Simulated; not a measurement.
# Dy2H6O6, r2SCAN: a self-consistent calculation at fixed positions

Program: an electronic-structure code (development build), plane waves with its own PAW datasets. The cell is a slab in vacuum. It was generated, and needn't be a real material.

## Input

Lengths are in Å, energies in eV and positions fractional. Keys for the starting density, mixing and convergence are left out.

```yaml
crystal:
  lattice:
    - [3.572261, 0.0, 0.0]
    - [0.103149, -6.33975, 0.0]
    - [0.0, 0.0, 21.1625918]
  atoms:
    - { symbol: Dy, position: [0.198353, 0.302636, 0.58546883] }
    - { symbol: Dy, position: [0.73886, 0.264777, 0.41597034] }
    - { symbol: H, position: [0.191367, 0.806339, 0.57326586] }
    - { symbol: H, position: [0.697507, 0.008002, 0.53481333] }
    - { symbol: H, position: [0.243674, 0.986532, 0.4650351] }
    - { symbol: H, position: [0.737641, 0.758943, 0.42859876] }
    - { symbol: H, position: [0.258433, 0.551607, 0.46646152] }
    - { symbol: H, position: [0.694527, 0.57864, 0.53949027] }
    - { symbol: O, position: [0.189339, 0.908339, 0.59834787] }
    - { symbol: O, position: [0.709535, 0.138689, 0.52230421] }
    - { symbol: O, position: [0.265787, 0.003502, 0.42662684] }
    - { symbol: O, position: [0.754062, 0.643324, 0.40165213] }
    - { symbol: O, position: [0.212831, 0.440245, 0.47934281] }
    - { symbol: O, position: [0.666623, 0.5579, 0.57996425] }
kpoints:
  mp_grid: { grid: [5, 3, 1], shift: [0.0, 0.0, 0.0] }
magnetization:
  spin_polarized: false
scf:
  occupations: { method: fermi_dirac, width: 0.0157 }
hamiltonian:
  pseudopotentials: { kind: paw }
  xc: r2scan
efield:
  axis: 3
  dipole_correction: true
  amplitude: -0.118
basis:
  ecutwfc: 500
```

## Result

- Free energy: -24735.8279 eV per cell, -1766.8448 eV per atom (its zero depends on the PAW datasets)
- Energy extrapolated to zero smearing: -24735.8040 eV per cell
- Valence electrons: 82
- k-points at the start of the run: 8
- Spin: not polarised

Electrons near each atom are the smooth valence density's integral over a sphere (radii in Å: Dy 1.40, H 0.66, O 0.95). The spheres may overlap, only waves up to 11 Å⁻¹ are summed, and the values aren't ionic charges.

| Atom | Electrons |
|---|---|
| Dy 1 | 17.69 |
| Dy 2 | 17.69 |
| H 3 | 1.47 |
| H 4 | 1.34 |
| H 5 | 1.53 |
| H 6 | 1.16 |
| H 7 | 1.72 |
| H 8 | 1.35 |
| O 9 | 5.89 |
| O 10 | 5.97 |
| O 11 | 5.98 |
| O 12 | 5.80 |
| O 13 | 6.06 |
| O 14 | 5.93 |

Long-wave Fourier components of the smooth valence density, as its integral over the cell times exp(-iG·r), in electrons:

| h k l | d, Å | Re | Im |
|---|---|---|---|
| 0 0 1 | 21.163 | -71.9 | 0.50 |
| 0 0 2 | 10.581 | 45.1 | -0.67 |
| 0 0 3 | 7.054 | -11.0 | 0.33 |
| 0 1 0 | 6.340 | -6.70 | -27.8 |
| 0 1 1 | 6.073 | 5.69 | 24.1 |
| 0 1 -1 | 6.073 | 6.07 | 25.9 |
| 0 1 2 | 5.438 | -3.27 | -15.4 |
| 0 1 -2 | 5.438 | -4.11 | -19.2 |
| 0 0 4 | 5.291 | -19.4 | 0.41 |
| 0 1 3 | 4.715 | 0.22 | 3.94 |
| 0 1 -3 | 4.715 | 1.52 | 9.72 |
| 0 0 5 | 4.232 | 37.4 | -1.25 |
| 0 1 4 | 4.062 | 2.42 | 6.82 |
| 0 1 -4 | 4.062 | 0.92 | 0.20 |

This state isn't known to be the ground state.
